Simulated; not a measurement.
# Ca8O8, r2SCAN +U: a self-consistent calculation at fixed positions

Program: an electronic-structure code (development build), plane waves with its own PAW datasets. The cell is a crystal's, with a point defect. It was generated, and needn't be a real material.

## Input

Lengths are in Å, energies in eV and positions fractional. Keys for the starting density, mixing and convergence are left out.

```yaml
crystal:
  lattice:
    - [0.0, 4.80259872, 4.80259872]
    - [4.80259872, 0.0, 4.80259872]
    - [4.80259872, 4.80259872, 0.0]
  atoms:
    - { symbol: Ca, position: [0.0, 0.0, 0.0] }
    - { symbol: Ca, position: [0.012563781, 0.012563781, 0.487436219] }
    - { symbol: Ca, position: [0.012563781, 0.487436219, 0.012563781] }
    - { symbol: Ca, position: [0.012563781, 0.487436219, 0.487436219] }
    - { symbol: Ca, position: [0.487436219, 0.012563781, 0.012563781] }
    - { symbol: Ca, position: [0.487436219, 0.012563781, 0.487436219] }
    - { symbol: Ca, position: [0.487436219, 0.487436219, 0.012563781] }
    - { symbol: Ca, position: [0.5, 0.5, 0.5] }
    - { symbol: O, position: [0.25, 0.25, 0.25] }
    - { symbol: O, position: [0.25, 0.25, 0.75] }
    - { symbol: O, position: [0.25, 0.75, 0.25] }
    - { symbol: O, position: [0.25, 0.75, 0.75] }
    - { symbol: O, position: [0.75, 0.25, 0.25] }
    - { symbol: O, position: [0.75, 0.25, 0.75] }
    - { symbol: O, position: [0.75, 0.75, 0.25] }
    - { symbol: O, position: [0.75, 0.75, 0.75], spin: 1.0 }
kpoints:
  mp_grid: { grid: [3, 3, 3], shift: [0.0, 0.0, 0.0] }
magnetization:
  spin_polarized: true
scf:
  occupations: { method: gaussian, width: 0.0268 }
hamiltonian:
  pseudopotentials: { kind: paw }
  xc: r2scan
  hubbard:
    projectors: all-electron-ortho-atomic
    sites: [{ species: O, l: p, u_eff: 8.84 }]
basis:
  ecutwfc: 500
total_charge: 1
```

## Result

- Free energy: -19145.1866 eV per cell, -1196.5742 eV per atom (its zero depends on the PAW datasets)
- Energy extrapolated to zero smearing: -19145.1866 eV per cell
- Valence electrons: 127
- k-points at the start of the run: 14 (the crystal's symmetry wasn't imposed)
- Spin: collinear
- Total spin moment of the cell: about 1.0 μB

Electrons near each atom are the smooth valence density's integral over a sphere (radii in Å: Ca 1.40, O 0.95). The spheres may overlap, only waves up to 11 Å⁻¹ are summed, and the values aren't ionic charges. The spin moments are the program's own, from other spheres that don't overlap.

| Atom | Electrons | Spin moment, μB |
|---|---|---|
| Ca 1 | 8.55 | 0.00 |
| Ca 2 | 8.55 | 0.00 |
| Ca 3 | 8.55 | 0.00 |
| Ca 4 | 8.55 | 0.00 |
| Ca 5 | 8.55 | 0.00 |
| Ca 6 | 8.55 | 0.00 |
| Ca 7 | 8.55 | 0.00 |
| Ca 8 | 8.55 | 0.00 |
| O 9 | 5.89 | 0.00 |
| O 10 | 5.80 | 0.00 |
| O 11 | 5.80 | 0.00 |
| O 12 | 5.80 | 0.00 |
| O 13 | 5.80 | 0.00 |
| O 14 | 5.80 | 0.00 |
| O 15 | 5.80 | 0.00 |
| O 16 | 5.50 | 0.90 |

Long-wave Fourier components of the smooth valence density, as its integral over the cell times exp(-iG·r), in electrons:

| h k l | d, Å | Re | Im |
|---|---|---|---|
| 0 0 1 | 5.546 | 0.00 | -4.08 |
| 0 1 0 | 5.546 | 0.00 | -3.99 |
| 1 0 0 | 5.546 | 0.00 | -4.08 |
| 1 1 1 | 5.546 | 0.00 | 4.08 |
| 0 1 1 | 4.803 | 0.30 | 0.00 |
| 1 0 1 | 4.803 | 0.30 | 0.00 |
| 1 1 0 | 4.803 | 0.30 | 0.00 |
| 1 2 1 | 3.396 | 0.08 | 0.00 |
| 2 1 1 | 3.396 | -0.10 | 0.00 |
| 0 1 -1 | 3.396 | 0.08 | 0.00 |
| 1 0 -1 | 3.396 | -0.10 | 0.00 |
| 1 1 2 | 3.396 | -0.10 | 0.00 |
| 1 -1 0 | 3.396 | 0.08 | 0.00 |
| 0 1 2 | 2.896 | 0.00 | -0.46 |

This state isn't known to be the ground state.
